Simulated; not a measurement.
# F2S2Sc2, r2SCAN: a self-consistent calculation at fixed positions

Program: an electronic-structure code (development build), plane waves with its own PAW datasets. The cell is a known structure type with other elements put in, then strained and with its atoms displaced. It was generated, and needn't be a real material.

## Input

Lengths are in Å, energies in eV and positions fractional. Keys for the starting density, mixing and convergence are left out.

```yaml
crystal:
  lattice:
    - [3.645323, 0.003042, -0.001903]
    - [0.003042, 3.615111, -0.006742]
    - [-0.003462, -0.012262, 6.58047]
  atoms:
    - { symbol: F, position: [0.686958, 0.287596, 0.995218] }
    - { symbol: F, position: [0.256327, 0.770049, 0.041169] }
    - { symbol: S, position: [0.308218, 0.195456, 0.618169] }
    - { symbol: S, position: [0.706909, 0.742239, 0.377494] }
    - { symbol: Sc, position: [0.229553, 0.248816, 0.267858] }
    - { symbol: Sc, position: [0.701999, 0.761411, 0.796626] }
kpoints:
  mp_grid: { grid: [5, 5, 3], shift: [0.5, 0.5, 0.5] }
magnetization:
  spin_polarized: false
scf:
  occupations: { method: gaussian, width: 0.1095 }
  lower_state_search: "off"
hamiltonian:
  pseudopotentials: { kind: paw }
  xc: r2scan
basis:
  ecutwfc: 500
```

## Result

- Free energy: -7723.2064 eV per cell, -1287.2011 eV per atom (its zero depends on the PAW datasets)
- Energy extrapolated to zero smearing: -7723.2064 eV per cell
- Valence electrons: 48
- k-points at the start of the run: 38
- Spin: not polarised

Electrons near each atom are the smooth valence density's integral over a sphere (radii in Å: F 0.96, S 1.32, Sc 1.40). The spheres may overlap, only waves up to 11 Å⁻¹ are summed, and the values aren't ionic charges.

| Atom | Electrons |
|---|---|
| F 1 | 6.76 |
| F 2 | 6.75 |
| S 3 | 5.55 |
| S 4 | 5.49 |
| Sc 5 | 9.56 |
| Sc 6 | 9.43 |

Long-wave Fourier components of the smooth valence density, as its integral over the cell times exp(-iG·r), in electrons:

| h k l | d, Å | Re | Im |
|---|---|---|---|
| 0 0 1 | 6.580 | 7.28 | -1.96 |
| 1 0 0 | 3.645 | -6.00 | -0.65 |
| 0 1 0 | 3.615 | 0.92 | 0.26 |
| 0 0 2 | 3.290 | -1.12 | 2.71 |
| 1 0 -1 | 3.190 | 8.43 | 5.18 |
| 1 0 1 | 3.187 | -11.9 | -0.63 |
| 0 1 -1 | 3.173 | 6.03 | 1.50 |
| 0 1 1 | 3.163 | -8.28 | 3.42 |
| 1 1 0 | 2.569 | -4.62 | -2.59 |
| 1 -1 0 | 2.565 | 4.78 | -1.61 |
| 1 0 -2 | 2.444 | 6.03 | 1.61 |
| 1 0 2 | 2.441 | -8.79 | 0.48 |
| 0 1 -2 | 2.438 | 1.29 | 0.97 |
| 0 1 2 | 2.429 | -3.13 | -0.71 |

This state isn't known to be the ground state.
